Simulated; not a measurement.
# SbS4Na3, a composed functional: a self-consistent calculation at fixed positions

Program: an electronic-structure code (development build), plane waves with its own PAW datasets. The cell is a known structure type with other elements put in, then strained and with its atoms displaced. It was generated, and needn't be a real material.

## Input

Lengths are in Å, energies in eV and positions fractional. Keys for the starting density, mixing and convergence are left out.

```yaml
crystal:
  lattice:
    - [-3.787057, 3.964174, 3.65981]
    - [3.907701, -3.850351, 3.666631]
    - [3.562488, 3.625782, -3.545987]
  atoms:
    - { symbol: Sb, position: [0.999042, 0.99809, 0.999505] }
    - { symbol: S, position: [0.38989, 0.382844, 0.377061] }
    - { symbol: S, position: [0.630935, 0.000491, 0.012767] }
    - { symbol: S, position: [0.01355, 0.010804, 0.623559] }
    - { symbol: S, position: [9.5e-05, 0.641775, 0.011357] }
    - { symbol: Na, position: [0.003481, 0.49719, 0.500888] }
    - { symbol: Na, position: [0.504009, 0.99928, 0.507115] }
    - { symbol: Na, position: [0.492541, 0.493559, 0.998963] }
kpoints:
  mp_grid: { grid: [4, 4, 4], shift: [0.0, 0.0, 0.5] }
magnetization:
  spin_polarized: false
scf:
  occupations: { method: fermi_dirac, width: 0.0446 }
  lower_state_search: "off"
hamiltonian:
  pseudopotentials: { kind: paw }
  xc: { exchange: { rpbe: 0.74, slater: 0.26 }, correlation: pbesol }
basis:
  ecutwfc: 420
```

## Result

- Free energy: -14476.8848 eV per cell, -1809.6106 eV per atom (its zero depends on the PAW datasets)
- Energy extrapolated to zero smearing: -14476.8848 eV per cell
- Valence electrons: 66
- k-points at the start of the run: 32
- Spin: not polarised

Electrons near each atom are the smooth valence density's integral over a sphere (radii in Å: Sb 1.40, S 1.32, Na 1.40). The spheres may overlap, only waves up to 11 Å⁻¹ are summed, and the values aren't ionic charges.

| Atom | Electrons |
|---|---|
| Sb 1 | 13.15 |
| S 2 | 5.21 |
| S 3 | 5.22 |
| S 4 | 5.25 |
| S 5 | 5.26 |
| Na 6 | 8.15 |
| Na 7 | 8.15 |
| Na 8 | 8.19 |

Long-wave Fourier components of the smooth valence density, as the integral over the cell of the density times exp(-iG·r), in electrons:

| h k l | d, Å | Re | Im |
|---|---|---|---|
| 1 -1 0 | 5.483 | 7.69 | 0.01 |
| 1 0 0 | 5.351 | 6.84 | -0.23 |
| 0 1 0 | 5.315 | 7.21 | -0.13 |
| 0 1 -1 | 5.183 | 6.78 | 0.18 |
| 0 0 1 | 5.161 | 6.82 | -0.22 |
| 1 0 -1 | 5.138 | 6.40 | 0.12 |
| 1 -1 1 | 3.788 | 21.8 | -0.44 |
| 1 -1 -1 | 3.728 | 22.0 | -0.61 |
| 1 1 -1 | 3.660 | 20.8 | 1.65 |
| 2 -1 0 | 3.147 | 0.82 | -7.56 |
| 1 -2 0 | 3.125 | 0.50 | 6.99 |
| 1 -2 1 | 3.114 | 0.76 | 6.93 |
| 2 -1 -1 | 3.085 | 1.19 | -7.90 |
| 1 0 1 | 3.057 | 1.74 | 6.31 |

This state isn't known to be the ground state.
